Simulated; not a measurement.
# Ni2Sr2, PBE +U: a self-consistent calculation at fixed positions

Program: an electronic-structure code (development build), plane waves with its own PAW datasets. The cell is a known structure type with other elements put in, then strained and with its atoms displaced. It was generated, and needn't be a real material.

## Input

Lengths are in Å, energies in eV and positions fractional. Keys for the starting density, mixing and convergence are left out.

```yaml
crystal:
  lattice:
    - [4.723149, 0.01406, 0.13758]
    - [2.34486, -5.38085, 0.014564]
    - [-0.122094, -0.04048, -4.170954]
  atoms:
    - { symbol: Ni, position: [0.38238, 0.217554, 0.741438] }
    - { symbol: Ni, position: [0.568679, 0.845636, 0.265288] }
    - { symbol: Sr, position: [0.133462, 0.71766, 0.787556] }
    - { symbol: Sr, position: [0.913218, 0.278268, 0.23991] }
kpoints:
  mp_grid: { grid: [4, 4, 4], shift: [0.5, 0.0, 0.5] }
magnetization:
  spin_polarized: false
scf:
  occupations: { method: fermi_dirac }
  lower_state_search: "off"
hamiltonian:
  pseudopotentials: { kind: paw }
  xc: pbe
  hubbard:
    projectors: atomic
    sites: [{ species: Ni, l: d, u: 1.83, j: 0.41 }]
basis:
  ecutwfc: 420
```

## Result

- Free energy: -18765.8042 eV per cell, -4691.4511 eV per atom (its zero depends on the PAW datasets)
- Energy extrapolated to zero smearing: -18765.7579 eV per cell
- Valence electrons: 56
- k-points at the start of the run: 32
- Spin: not polarised

Electrons near each atom are the smooth valence density's integral over a sphere (radii in Å: Ni 1.38, Sr 1.40). The spheres may overlap, only waves up to 11 Å⁻¹ are summed, and the values aren't ionic charges.

| Atom | Electrons |
|---|---|
| Ni 1 | 17.36 |
| Ni 2 | 17.29 |
| Sr 3 | 8.09 |
| Sr 4 | 8.09 |

Eigenvalues of the Hubbard occupation matrices (for one spin):

- Ni 1 3d: 0.91 0.91 0.92 0.95 0.95
- Ni 2 3d: 0.90 0.91 0.93 0.94 0.95

Long-wave Fourier components of the smooth valence density, as its integral over the cell times exp(-iG·r), in electrons:

| h k l | d, Å | Re | Im |
|---|---|---|---|
| 0 1 0 | 5.387 | 9.75 | -2.58 |
| 1 0 0 | 4.329 | -15.9 | -5.50 |
| 1 1 0 | 4.313 | -20.0 | 0.32 |
| 0 0 1 | 4.165 | -0.44 | -0.10 |
| 0 1 1 | 3.327 | 14.5 | -4.79 |
| 0 1 -1 | 3.264 | -16.9 | 5.71 |
| 1 0 -1 | 3.098 | -18.4 | -2.09 |
| 1 1 -1 | 3.067 | 25.8 | -0.79 |
| 1 1 1 | 2.930 | -20.1 | 2.39 |
| 1 0 1 | 2.914 | 22.9 | 0.69 |
| 1 -1 0 | 2.865 | -2.00 | 2.77 |
| 1 2 0 | 2.850 | -3.51 | -0.16 |
| 0 2 0 | 2.693 | -24.1 | 6.80 |
| 1 -1 -1 | 2.418 | -27.4 | -8.43 |

This state isn't known to be the ground state.
